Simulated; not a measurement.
# Hg4Lu4, PBE: a self-consistent calculation at fixed positions

Program: an electronic-structure code (development build), plane waves with its own PAW datasets. The cell is strained, with displaced atoms. It was generated, and needn't be a real material.

## Input

Lengths are in Å, energies in eV and positions fractional. Keys for the starting density, mixing and convergence are left out.

```yaml
crystal:
  lattice:
    - [7.340022, -0.082217, -0.158073]
    - [-0.082217, 7.30023, 0.057752]
    - [-0.079036, 0.028876, 3.720188]
  atoms:
    - { symbol: Hg, position: [0.98978, 0.065909, 0.982225] }
    - { symbol: Hg, position: [0.004884, 0.548992, 0.012256] }
    - { symbol: Hg, position: [0.491918, 0.960854, 0.021057] }
    - { symbol: Hg, position: [0.485816, 0.496592, 0.011806] }
    - { symbol: Lu, position: [0.266144, 0.224304, 0.516042] }
    - { symbol: Lu, position: [0.22094, 0.737873, 0.552797] }
    - { symbol: Lu, position: [0.768986, 0.292038, 0.565697] }
    - { symbol: Lu, position: [0.67208, 0.74427, 0.525112] }
kpoints:
  mp_grid: { grid: [3, 3, 5], shift: [0.0, 0.5, 0.0] }
magnetization:
  spin_polarized: false
scf:
  occupations: { method: cold, width: 0.1052 }
  lower_state_search: "off"
hamiltonian:
  pseudopotentials: { kind: paw }
  xc: pbe
basis:
  ecutwfc: 420
```

## Result

- Free energy: -114185.2792 eV per cell, -14273.1599 eV per atom (its zero depends on the PAW datasets)
- Energy extrapolated to zero smearing: -114185.2765 eV per cell
- Valence electrons: 180
- k-points at the start of the run: 23
- Spin: not polarised

Electrons near each atom are the smooth valence density's integral over a sphere (radii in Å: Hg 1.40, Lu 1.40). The spheres may overlap, only waves up to 11 Å⁻¹ are summed, and the values aren't ionic charges.

| Atom | Electrons |
|---|---|
| Hg 1 | 18.70 |
| Hg 2 | 18.75 |
| Hg 3 | 18.77 |
| Hg 4 | 18.77 |
| Lu 5 | 22.78 |
| Lu 6 | 22.86 |
| Lu 7 | 22.80 |
| Lu 8 | 22.90 |

Long-wave Fourier components of the smooth valence density, as its integral over the cell times exp(-iG·r), in electrons:

| h k l | d, Å | Re | Im |
|---|---|---|---|
| 1 0 0 | 7.334 | -6.20 | -4.33 |
| 0 1 0 | 7.298 | -6.14 | 3.29 |
| 1 -1 0 | 5.231 | -3.55 | 6.07 |
| 1 1 0 | 5.117 | 1.25 | -17.8 |
| 0 0 1 | 3.717 | -15.4 | 16.4 |
| 2 0 0 | 3.667 | -7.95 | -9.28 |
| 0 2 0 | 3.649 | -23.3 | -12.3 |
| 1 0 -1 | 3.374 | 7.72 | -2.62 |
| 0 1 1 | 3.333 | 3.78 | -0.04 |
| 2 -1 0 | 3.306 | -27.3 | -7.37 |
| 1 -2 0 | 3.296 | 15.4 | 24.5 |
| 0 1 -1 | 3.292 | 0.94 | 0.98 |
| 1 0 1 | 3.260 | 2.81 | 4.73 |
| 2 1 0 | 3.248 | 32.1 | 10.9 |

This state isn't known to be the ground state.
